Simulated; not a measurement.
# PdCl2, RPBE with spin-orbit coupling: a self-consistent calculation at fixed positions

Program: an electronic-structure code (development build), plane waves with its own PAW datasets. The cell is a known structure type with other elements put in, then strained and with its atoms displaced. It was generated, and needn't be a real material.

## Input

Lengths are in Å, energies in eV and positions fractional. Keys for the starting density, mixing and convergence are left out.

```yaml
crystal:
  lattice:
    - [3.629524, 0.004016, -0.00663]
    - [-1.811284, 3.15687, 0.0151]
    - [-0.010893, 0.022358, 5.975925]
  atoms:
    - { symbol: Pd, position: [0.916137, 0.958631, 0.004506], spin: 1, spin_axis: [-0.00182, 0.00374, 0.99999] }
    - { symbol: Cl, position: [0.343482, 0.684013, 0.211261] }
    - { symbol: Cl, position: [0.649006, 0.314981, 0.75319] }
kpoints:
  mp_grid: { grid: [6, 6, 3], shift: [0.5, 0.5, 0.5] }
magnetization:
  noncollinear: true
  spin_orbit: true
scf:
  occupations: { method: methfessel_paxton, width: 0.0442 }
hamiltonian:
  pseudopotentials: { kind: paw_fr }
  xc: rpbe
basis:
  ecutwfc: 420
```

## Result

- Free energy: -9149.6538 eV per cell, -3049.8846 eV per atom (its zero depends on the PAW datasets)
- Energy extrapolated to zero smearing: -9149.6538 eV per cell
- Valence electrons: 32
- k-points at the start of the run: 108
- Spin: spinor wavefunctions
- Total spin moment of the cell: about (-1.2, -0.7, 1.4) μB

Electrons near each atom are the smooth valence density's integral over a sphere (radii in Å: Pd 1.40, Cl 1.28). The spheres may overlap, only waves up to 11 Å⁻¹ are summed, and the values aren't ionic charges. The spin moments are the program's own, under a smooth weight round each atom that overlaps its neighbours', so an atom can show some of a neighbour's spin and they needn't add up to the total.

| Atom | Electrons | Spin moment (x, y, z), μB |
|---|---|---|
| Pd 1 | 17.20 | -0.61, -0.36, 0.77 |
| Cl 2 | 6.34 | -0.19, -0.10, 0.27 |
| Cl 3 | 6.20 | -0.16, -0.08, 0.26 |

Long-wave Fourier components of the smooth valence density, as its integral over the cell times exp(-iG·r), in electrons:

| h k l | d, Å | Re | Im |
|---|---|---|---|
| 0 0 1 | 5.976 | 17.3 | -0.24 |
| 0 1 0 | 3.159 | 8.62 | 3.08 |
| 1 0 0 | 3.150 | 6.09 | 5.94 |
| 1 -1 0 | 3.144 | 7.68 | 3.09 |
| 0 0 2 | 2.988 | 5.04 | -2.15 |
| 0 1 1 | 2.801 | 16.0 | 3.11 |
| 1 -1 -1 | 2.790 | 4.73 | 3.73 |
| 1 0 1 | 2.787 | 4.08 | 4.51 |
| 1 0 -1 | 2.786 | 13.8 | 5.36 |
| 0 1 -1 | 2.784 | 4.48 | 3.77 |
| 1 -1 1 | 2.775 | 15.3 | 3.18 |
| 0 1 2 | 2.179 | 10.4 | 2.21 |
| 1 -1 -2 | 2.173 | 8.88 | 2.48 |
| 1 0 2 | 2.168 | 8.57 | 4.07 |

This state isn't known to be the ground state.
